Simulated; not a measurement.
# Y2As4Ag2, a composed functional: a self-consistent calculation at fixed positions

Program: an electronic-structure code (development build), plane waves with its own PAW datasets. The cell is a known structure type with other elements put in, then strained and with its atoms displaced. It was generated, and needn't be a real material.

## Input

Lengths are in Å, energies in eV and positions fractional. Keys for the starting density, mixing and convergence are left out.

```yaml
crystal:
  lattice:
    - [4.041937, -0.004915, -0.000422]
    - [-0.004915, 4.049656, -0.004472]
    - [-0.00107, -0.011346, 10.209279]
  atoms:
    - { symbol: "Y", position: [0.264357, 0.245527, 0.220862] }
    - { symbol: "Y", position: [0.714154, 0.77667, 0.773277] }
    - { symbol: As, position: [0.703984, 0.204083, 0.982226] }
    - { symbol: As, position: [0.227292, 0.73722, 0.014165] }
    - { symbol: As, position: [0.765179, 0.720051, 0.342328] }
    - { symbol: As, position: [0.28219, 0.228327, 0.668463] }
    - { symbol: Ag, position: [0.73233, 0.263913, 0.506698] }
    - { symbol: Ag, position: [0.24691, 0.781253, 0.525343] }
kpoints:
  mp_grid: { grid: [3, 3, 1], shift: [0, 0, 0] }
magnetization:
  spin_polarized: false
scf:
  occupations: { method: fermi_dirac }
hamiltonian:
  pseudopotentials: { kind: paw }
  xc:
    exchange: pbe
    correlation: pbe
    exx: { coeff: 0.334, omega: 0.142 }
basis:
  ecutwfc: 420
```

## Result

The hybrid ran on the mesh above. Its free energy and density were then corrected to a 5×5×2 mesh, by adding the change that a PBE run showed between the two meshes.

- Free energy: -42330.0852 eV per cell, -5291.2607 eV per atom (its zero depends on the PAW datasets)
- Valence electrons: 120
- k-points at the start of the run: 5
- Spin: not polarised

Electrons near each atom are the smooth valence density's integral over a sphere (radii in Å: Y 1.40, As 1.40, Ag 1.40). The spheres may overlap, only waves up to 11 Å⁻¹ are summed, and the values aren't ionic charges.

| Atom | Electrons |
|---|---|
| Y 1 | 8.73 |
| Y 2 | 8.83 |
| As 3 | 13.98 |
| As 4 | 13.96 |
| As 5 | 14.18 |
| As 6 | 14.44 |
| Ag 7 | 18.34 |
| Ag 8 | 18.37 |

Long-wave Fourier components of the smooth valence density, as its integral over the cell times exp(-iG·r), in electrons:

| h k l | d, Å | Re | Im |
|---|---|---|---|
| 0 0 1 | 10.209 | -19.3 | 4.56 |
| 0 0 2 | 5.105 | 29.7 | -5.66 |
| 0 1 0 | 4.050 | 4.81 | 0.06 |
| 1 0 0 | 4.042 | -6.52 | -0.39 |
| 0 1 -1 | 3.767 | -5.93 | -4.97 |
| 0 1 1 | 3.761 | 8.74 | 4.94 |
| 1 0 -1 | 3.758 | -6.38 | 2.86 |
| 1 0 1 | 3.758 | 6.23 | -5.84 |
| 0 0 3 | 3.403 | 10.7 | 6.22 |
| 0 1 -2 | 3.176 | 17.2 | 3.55 |
| 1 0 -2 | 3.169 | 28.5 | -0.42 |
| 0 1 2 | 3.169 | -12.4 | -1.81 |
| 1 0 2 | 3.168 | -29.1 | 2.96 |
| 1 -1 0 | 2.864 | -15.5 | -10.3 |

This state isn't known to be the ground state.
